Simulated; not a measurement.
# AlNaSe2, PBE: a self-consistent calculation at fixed positions

Program: an electronic-structure code (development build), plane waves with its own PAW datasets. The cell is a known structure type with other elements put in, at an estimated volume. It was generated, and needn't be a real material.

## Input

Lengths are in Å, energies in eV and positions fractional. Keys for the starting density, mixing and convergence are left out.

```yaml
crystal:
  lattice:
    - [1.890094, 3.273734, 0.0]
    - [-1.890094, 3.273734, 0.0]
    - [0.0, -2.182489, 6.59023]
  atoms:
    - { symbol: Al, position: [0.0, 0.0, 0.0] }
    - { symbol: Na, position: [0.5, 0.5, 0.5] }
    - { symbol: Se, position: [0.26, 0.26, 0.78] }
    - { symbol: Se, position: [0.74, 0.74, 0.22] }
kpoints:
  mp_grid: { grid: [6, 6, 3], shift: [0.0, 0.0, 0.0] }
magnetization:
  spin_polarized: false
scf:
  occupations: { method: fermi_dirac, width: 0.1068 }
  lower_state_search: "off"
hamiltonian:
  pseudopotentials: { kind: paw }
  xc: pbe
basis:
  ecutwfc: 420
```

## Result

- Free energy: -12965.9333 eV per cell, -3241.4833 eV per atom (its zero depends on the PAW datasets)
- Energy extrapolated to zero smearing: -12965.9332 eV per cell
- Valence electrons: 44
- k-points at the start of the run: 34
- Spin: not polarised

Electrons near each atom are the smooth valence density's integral over a sphere (radii in Å: Al 1.40, Na 1.40, Se 1.40). The spheres may overlap, only waves up to 11 Å⁻¹ are summed, and the values aren't ionic charges.

| Atom | Electrons |
|---|---|
| Al 1 | 2.01 |
| Na 2 | 8.35 |
| Se 3 | 15.14 |
| Se 4 | 15.14 |

Long-wave Fourier components of the smooth valence density, as the integral over the cell of the density times exp(-iG·r), in electrons:

| h k l | d, Å | Re | Im |
|---|---|---|---|
| 0 0 1 | 6.590 | -0.66 | 0.00 |
| 0 0 2 | 3.295 | -14.0 | 0.00 |
| 1 1 -1 | 3.230 | -7.68 | 0.00 |
| 0 1 0 | 3.230 | -7.68 | 0.00 |
| 1 0 0 | 3.230 | -7.68 | 0.00 |
| 1 1 0 | 3.108 | -15.0 | 0.00 |
| 0 1 -1 | 3.108 | -15.0 | 0.00 |
| 1 0 -1 | 3.108 | -15.0 | 0.00 |
| 0 1 1 | 2.729 | 26.4 | 0.00 |
| 1 0 1 | 2.729 | 26.4 | 0.00 |
| 1 1 -2 | 2.729 | 26.4 | 0.00 |
| 1 1 1 | 2.522 | -12.0 | 0.00 |
| 0 1 -2 | 2.522 | -12.0 | 0.00 |
| 1 0 -2 | 2.522 | -12.0 | 0.00 |

This state isn't known to be the ground state.
